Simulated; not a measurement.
# Na6O6, PBEsol: a self-consistent calculation at fixed positions

Program: an electronic-structure code (development build), plane waves with its own PAW datasets. The cell is strained, with displaced atoms. It was generated, and needn't be a real material.

## Input

Lengths are in Å, energies in eV and positions fractional. Keys for the starting density, mixing and convergence are left out.

```yaml
crystal:
  lattice:
    - [6.281278, 0.040989, 0.001725]
    - [-3.105142, 5.422401, -0.03222]
    - [0.001239, -0.026021, 4.48425]
  atoms:
    - { symbol: Na, position: [0.358811, 0.982146, 0.989789] }
    - { symbol: Na, position: [0.632181, 0.640951, 0.991921] }
    - { symbol: Na, position: [0.992494, 0.364087, 0.964987] }
    - { symbol: O, position: [0.010165, 0.001443, 0.186881] }
    - { symbol: O, position: [0.020057, 0.004021, 0.826859] }
    - { symbol: Na, position: [0.763329, 0.021828, 0.481037] }
    - { symbol: Na, position: [0.266387, 0.281309, 0.52063] }
    - { symbol: Na, position: [0.001222, 0.733569, 0.466102] }
    - { symbol: O, position: [0.344989, 0.675831, 0.302968] }
    - { symbol: O, position: [0.31546, 0.649863, 0.6693] }
    - { symbol: O, position: [0.654032, 0.334083, 0.326858] }
    - { symbol: O, position: [0.650659, 0.331145, 0.690811] }
kpoints:
  mp_grid: { grid: [4, 4, 4], shift: [0.5, 0.5, 0.5] }
magnetization:
  spin_polarized: false
scf:
  occupations: { method: fermi_dirac }
  lower_state_search: "off"
hamiltonian:
  pseudopotentials: { kind: paw }
  xc: pbesol
basis:
  ecutwfc: 420
```

## Result

- Free energy: -12216.7108 eV per cell, -1018.0592 eV per atom (its zero depends on the PAW datasets)
- Energy extrapolated to zero smearing: -12216.7097 eV per cell
- Valence electrons: 90
- k-points at the start of the run: 32
- Spin: not polarised

Electrons near each atom are the smooth valence density's integral over a sphere (radii in Å: Na 1.40, O 0.95). The spheres may overlap, only waves up to 11 Å⁻¹ are summed, and the values aren't ionic charges.

| Atom | Electrons |
|---|---|
| Na 1 | 8.44 |
| Na 2 | 8.39 |
| Na 3 | 8.39 |
| O 4 | 5.58 |
| O 5 | 5.56 |
| Na 6 | 8.54 |
| Na 7 | 8.61 |
| Na 8 | 8.58 |
| O 9 | 5.49 |
| O 10 | 5.50 |
| O 11 | 5.49 |
| O 12 | 5.51 |

Long-wave Fourier components of the smooth valence density, as the integral over the cell of the density times exp(-iG·r), in electrons:

| h k l | d, Å | Re | Im |
|---|---|---|---|
| 1 0 0 | 5.471 | 4.56 | -1.67 |
| 0 1 0 | 5.442 | 2.90 | -0.32 |
| 1 -1 0 | 5.410 | 4.16 | 0.06 |
| 0 0 1 | 4.484 | -4.14 | 0.66 |
| 0 1 -1 | 3.481 | -2.80 | 4.43 |
| 1 0 -1 | 3.477 | -2.96 | 0.04 |
| 1 -1 1 | 3.463 | -1.70 | -0.59 |
| 1 0 1 | 3.459 | 1.03 | -0.26 |
| 1 -1 -1 | 3.442 | -0.12 | -0.35 |
| 0 1 1 | 3.441 | 5.31 | -0.22 |
| 1 1 0 | 3.160 | 12.5 | -2.14 |
| 2 -1 0 | 3.140 | 8.84 | 3.03 |
| 1 -2 0 | 3.124 | 7.23 | -1.89 |
| 2 0 0 | 2.736 | -0.67 | 0.39 |

This state isn't known to be the ground state.
